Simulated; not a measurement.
# YSi3Hg3, r2SCAN: a self-consistent calculation at fixed positions

Program: an electronic-structure code (development build), plane waves with its own PAW datasets. The cell is a crystal's, with a point defect. It was generated, and needn't be a real material.

## Input

Lengths are in Å, energies in eV and positions fractional. Keys for the starting density, mixing and convergence are left out.

```yaml
crystal:
  lattice:
    - [6.870353, 0.004814, -0.086858]
    - [-3.431008, 6.126847, -0.069792]
    - [-0.047985, -0.072226, 3.85121]
  atoms:
    - { symbol: "Y", position: [0.993568, 0.985023, 0.997645] }
    - { symbol: Si, position: [0.324306, 0.658244, 0.010101] }
    - { symbol: Si, position: [0.68193, 0.337327, 0.038799] }
    - { symbol: Hg, position: [0.511131, 0.015237, 0.499852] }
    - { symbol: Hg, position: [0.50365, 0.487583, 0.474829] }
    - { symbol: Hg, position: [0.016523, 0.497207, 0.488826] }
    - { symbol: Si, position: [0.353482, 0.934255, 0.998914] }
kpoints:
  mp_grid: { grid: [3, 3, 5], shift: [0.5, 0.0, 0.5] }
magnetization:
  spin_polarized: false
scf:
  occupations: { method: fermi_dirac }
  lower_state_search: "off"
hamiltonian:
  pseudopotentials: { kind: paw }
  xc: r2scan
basis:
  ecutwfc: 500
```

## Result

- Free energy: -47252.7750 eV per cell, -6750.3964 eV per atom (its zero depends on the PAW datasets)
- Energy extrapolated to zero smearing: -47252.7088 eV per cell
- Valence electrons: 83
- k-points at the start of the run: 23
- Spin: not polarised

Electrons near each atom are the smooth valence density's integral over a sphere (radii in Å: Y 1.40, Si 1.40, Hg 1.40). The spheres may overlap, only waves up to 11 Å⁻¹ are summed, and the values aren't ionic charges.

| Atom | Electrons |
|---|---|
| Y 1 | 8.72 |
| Si 2 | 3.77 |
| Si 3 | 3.22 |
| Hg 4 | 19.16 |
| Hg 5 | 18.63 |
| Hg 6 | 18.69 |
| Si 7 | 4.98 |

Long-wave Fourier components of the smooth valence density, as its integral over the cell times exp(-iG·r), in electrons:

| h k l | d, Å | Re | Im |
|---|---|---|---|
| 0 1 0 | 6.126 | -9.46 | -1.34 |
| 1 0 0 | 5.993 | -13.3 | -2.23 |
| 1 -1 0 | 5.990 | -14.6 | -1.93 |
| 0 0 1 | 3.848 | -32.2 | -3.83 |
| 1 1 0 | 3.511 | -4.91 | 3.38 |
| 1 -2 0 | 3.509 | -6.31 | -2.35 |
| 2 -1 0 | 3.434 | -4.54 | 5.51 |
| 0 1 -1 | 3.315 | 19.3 | 0.44 |
| 1 0 -1 | 3.299 | 16.7 | -2.43 |
| 1 -1 -1 | 3.243 | 16.5 | -0.05 |
| 1 -1 1 | 3.232 | 15.9 | -1.75 |
| 0 1 1 | 3.205 | 18.1 | 6.96 |
| 1 0 1 | 3.181 | 16.7 | 0.48 |
| 0 2 0 | 3.063 | 42.9 | 1.99 |

This state isn't known to be the ground state.
